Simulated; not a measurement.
# Au3Ga3Cr3, PBE: a self-consistent calculation at fixed positions

Program: an electronic-structure code (development build), plane waves with its own PAW datasets. The cell is a known structure type with other elements put in, at an estimated volume. It was generated, and needn't be a real material.

## Input

Lengths are in Å, energies in eV and positions fractional. Keys for the starting density, mixing and convergence are left out.

```yaml
crystal:
  lattice:
    - [7.21506742, 0.0, 0.0]
    - [-3.60753371, 6.24843311, 0.0]
    - [0.0, 0.0, 3.3036822]
  symmetry: { detect: false, time_reversal: true }
  atoms:
    - { symbol: Au, position: [0.0, 0.0, 0.0] }
    - { symbol: Au, position: [0.3333, 0.6667, 0.5] }
    - { symbol: Au, position: [0.6667, 0.3333, 0.5] }
    - { symbol: Ga, position: [0.2816, 0.0, 0.5] }
    - { symbol: Ga, position: [0.7184, 0.7184, 0.5] }
    - { symbol: Ga, position: [0.0, 0.2816, 0.5] }
    - { symbol: Cr, position: [0.6152, 0.0, 0.0], spin: 3.0 }
    - { symbol: Cr, position: [0.3848, 0.3848, 0.0], spin: 3.0 }
    - { symbol: Cr, position: [0.0, 0.6152, 0.0], spin: -3.0 }
kpoints:
  mp_grid: { grid: [3, 3, 5], shift: [0.0, 0.0, 0.5] }
magnetization:
  spin_polarized: true
scf:
  occupations: { method: methfessel_paxton, width: 0.1206 }
  lower_state_search: standard
hamiltonian:
  pseudopotentials: { kind: paw }
  xc: pbe
basis:
  ecutwfc: 420
```

## Result

- Free energy: -60929.8220 eV per cell, -6769.9802 eV per atom (its zero depends on the PAW datasets)
- Energy extrapolated to zero smearing: -60929.8230 eV per cell
- Valence electrons: 138
- k-points at the start of the run: 23
- Spin: collinear
- Total spin moment of the cell: about -10.4 μB

Electrons near each atom are the smooth valence density's integral over a sphere (radii in Å: Au 1.40, Ga 1.40, Cr 1.40). The spheres may overlap, only waves up to 11 Å⁻¹ are summed, and the values aren't ionic charges. The spin moments are the program's own, from other spheres that don't overlap.

| Atom | Electrons | Spin moment, μB |
|---|---|---|
| Au 1 | 18.15 | -0.02 |
| Au 2 | 18.07 | -0.08 |
| Au 3 | 18.07 | -0.08 |
| Ga 4 | 12.12 | 0.09 |
| Ga 5 | 12.12 | 0.09 |
| Ga 6 | 12.12 | 0.09 |
| Cr 7 | 13.04 | -3.32 |
| Cr 8 | 13.04 | -3.32 |
| Cr 9 | 13.04 | -3.32 |

Long-wave Fourier components of the smooth valence density, as its integral over the cell times exp(-iG·r), in electrons:

| h k l | d, Å | Re | Im |
|---|---|---|---|
| 0 1 0 | 6.248 | 0.81 | 0.00 |
| 1 0 0 | 6.248 | 0.81 | 0.00 |
| 1 -1 0 | 6.248 | 0.80 | 0.00 |
| 1 1 0 | 3.607 | 12.9 | 0.87 |
| 1 -2 0 | 3.607 | 12.9 | 0.87 |
| 2 -1 0 | 3.607 | 12.9 | -0.87 |
| 0 0 1 | 3.304 | -11.4 | 0.00 |
| 0 2 0 | 3.124 | 4.10 | 0.00 |
| 2 0 0 | 3.124 | 4.10 | 0.00 |
| 2 -2 0 | 3.124 | 4.13 | 0.00 |
| 0 1 1 | 2.921 | 12.8 | 0.00 |
| 0 1 -1 | 2.921 | 12.8 | 0.00 |
| 1 0 1 | 2.921 | 12.8 | 0.00 |
| 1 0 -1 | 2.921 | 12.8 | 0.00 |

This state isn't known to be the ground state.
